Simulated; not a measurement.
# SrMo3, PBE with spin-orbit coupling: a self-consistent calculation at fixed positions

Program: an electronic-structure code (development build), plane waves with its own PAW datasets. The cell is a known structure type with other elements put in, at an estimated volume. It was generated, and needn't be a real material.

## Input

Lengths are in Å, energies in eV and positions fractional. Keys for the starting density, mixing and convergence are left out.

```yaml
crystal:
  lattice:
    - [4.198842, 0.0, 0.0]
    - [0.0, 4.198842, 0.0]
    - [0.0, 0.0, 4.198842]
  atoms:
    - { symbol: Sr, position: [0.0, 0.0, 0.0] }
    - { symbol: Mo, position: [0.0, 0.5, 0.5] }
    - { symbol: Mo, position: [0.5, 0.0, 0.5] }
    - { symbol: Mo, position: [0.5, 0.5, 0.0] }
kpoints:
  mp_grid: { grid: [4, 4, 4], shift: [0.5, 0.5, 0.5] }
magnetization:
  noncollinear: true
  spin_orbit: true
scf:
  occupations: { method: gaussian, width: 0.0181 }
hamiltonian:
  pseudopotentials: { kind: paw_fr }
  xc: pbe
basis:
  ecutwfc: 420
```

## Result

- Free energy: -18410.2740 eV per cell, -4602.5685 eV per atom (its zero depends on the PAW datasets)
- Energy extrapolated to zero smearing: -18410.2740 eV per cell
- Valence electrons: 52
- k-points at the start of the run: 4
- Spin: spinor wavefunctions, with every site's spin moment under 0.01 μB

Electrons near each atom are the smooth valence density's integral over a sphere (radii in Å: Sr 1.40, Mo 1.40). The spheres may overlap, only waves up to 11 Å⁻¹ are summed, and the values aren't ionic charges.

| Atom | Electrons |
|---|---|
| Sr 1 | 8.60 |
| Mo 2 | 12.59 |
| Mo 3 | 12.59 |
| Mo 4 | 12.59 |

Long-wave Fourier components of the smooth valence density, as its integral over the cell times exp(-iG·r), in electrons:

| h k l | d, Å | Re | Im |
|---|---|---|---|
| 0 0 1 | 4.199 | -3.62 | 0.00 |
| 0 1 0 | 4.199 | -3.62 | 0.00 |
| 1 0 0 | 4.199 | -3.62 | 0.00 |
| 0 1 1 | 2.969 | -2.99 | 0.00 |
| 0 1 -1 | 2.969 | -2.99 | 0.00 |
| 1 0 1 | 2.969 | -2.99 | 0.00 |
| 1 0 -1 | 2.969 | -2.99 | 0.00 |
| 1 1 0 | 2.969 | -2.99 | 0.00 |
| 1 -1 0 | 2.969 | -2.99 | 0.00 |
| 1 1 1 | 2.424 | 21.1 | 0.00 |
| 1 1 -1 | 2.424 | 21.1 | 0.00 |
| 1 -1 1 | 2.424 | 21.1 | 0.00 |
| 1 -1 -1 | 2.424 | 21.1 | 0.00 |
| 0 0 2 | 2.099 | 16.7 | 0.00 |

This state isn't known to be the ground state.
